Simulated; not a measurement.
# TmB2Co3, a composed functional +U: a self-consistent calculation at fixed positions

Program: an electronic-structure code (development build), plane waves with its own PAW datasets. The cell is disordered. It was generated, and needn't be a real material.

## Input

Lengths are in Å, energies in eV and positions fractional. Keys for the starting density, mixing and convergence are left out.

```yaml
crystal:
  lattice:
    - [4.492072, 0.736121, 0.199721]
    - [-0.566639, 4.088433, -0.353675]
    - [0.455665, -0.945675, 4.007192]
  atoms:
    - { symbol: Tm, position: [0.421378, 0.237261, 0.610344] }
    - { symbol: B, position: [0.511621, 0.627615, 0.284994] }
    - { symbol: B, position: [0.835256, 0.887181, 0.240048] }
    - { symbol: Co, position: [0.903749, 0.368588, 0.024568] }
    - { symbol: Co, position: [0.256165, 0.869232, 0.012471] }
    - { symbol: Co, position: [0.765418, 0.769372, 0.736249] }
kpoints:
  mp_grid: { grid: [4, 5, 5], shift: [0.0, 0.5, 0.5] }
magnetization:
  spin_polarized: false
scf:
  occupations: { method: fermi_dirac }
hamiltonian:
  pseudopotentials: { kind: paw }
  xc: { exchange: { pbe: 0.39, rpbe: 0.61 }, correlation: lda }
  hubbard:
    projectors: atomic
    sites:
      - { species: Co, l: d, u_eff: 6.11 }
      - { species: Tm, l: f, u_eff: 3.46 }
basis:
  ecutwfc: 420
```

## Result

- Free energy: -28779.1115 eV per cell, -4796.5186 eV per atom (its zero depends on the PAW datasets)
- Energy extrapolated to zero smearing: -28778.9966 eV per cell
- Valence electrons: 80
- k-points at the start of the run: 51
- Spin: not polarised

Electrons near each atom are the smooth valence density's integral over a sphere (radii in Å: Tm 1.40, B 1.15, Co 1.39). The spheres may overlap, only waves up to 11 Å⁻¹ are summed, and the values aren't ionic charges.

| Atom | Electrons |
|---|---|
| Tm 1 | 21.28 |
| B 2 | 2.86 |
| B 3 | 2.98 |
| Co 4 | 17.01 |
| Co 5 | 17.15 |
| Co 6 | 17.10 |

Eigenvalues of the Hubbard occupation matrices (for one spin):

- Tm 1 4f: 0.33 0.99 0.99 0.99 0.99 1.00 1.00
- Co 4 3d: 0.67 0.81 0.90 0.92 0.95
- Co 5 3d: 0.74 0.80 0.89 0.91 0.95
- Co 6 3d: 0.63 0.82 0.90 0.93 0.95

Long-wave Fourier components of the smooth valence density, as the integral over the cell of the density times exp(-iG·r), in electrons:

| h k l | d, Å | Re | Im |
|---|---|---|---|
| 1 0 0 | 4.518 | -4.73 | 1.33 |
| 0 1 0 | 3.913 | 3.35 | -1.20 |
| 0 0 1 | 3.888 | 12.8 | 18.5 |
| 0 1 -1 | 3.364 | 0.35 | 8.58 |
| 1 0 1 | 3.153 | 14.8 | -9.69 |
| 1 1 0 | 3.052 | -13.2 | -5.34 |
| 1 -1 0 | 2.872 | -0.84 | -17.9 |
| 1 0 -1 | 2.777 | 26.3 | 7.48 |
| 1 -1 1 | 2.776 | -17.4 | 21.6 |
| 1 1 -1 | 2.627 | 26.2 | -11.8 |
| 0 1 1 | 2.394 | -2.55 | 11.9 |
| 2 0 0 | 2.259 | -9.83 | 24.2 |
| 1 1 1 | 2.225 | 0.90 | -41.4 |
| 2 0 1 | 2.071 | -17.3 | -3.31 |

This state isn't known to be the ground state. Spin polarisation was switched off, and a magnetic state may lie much lower.
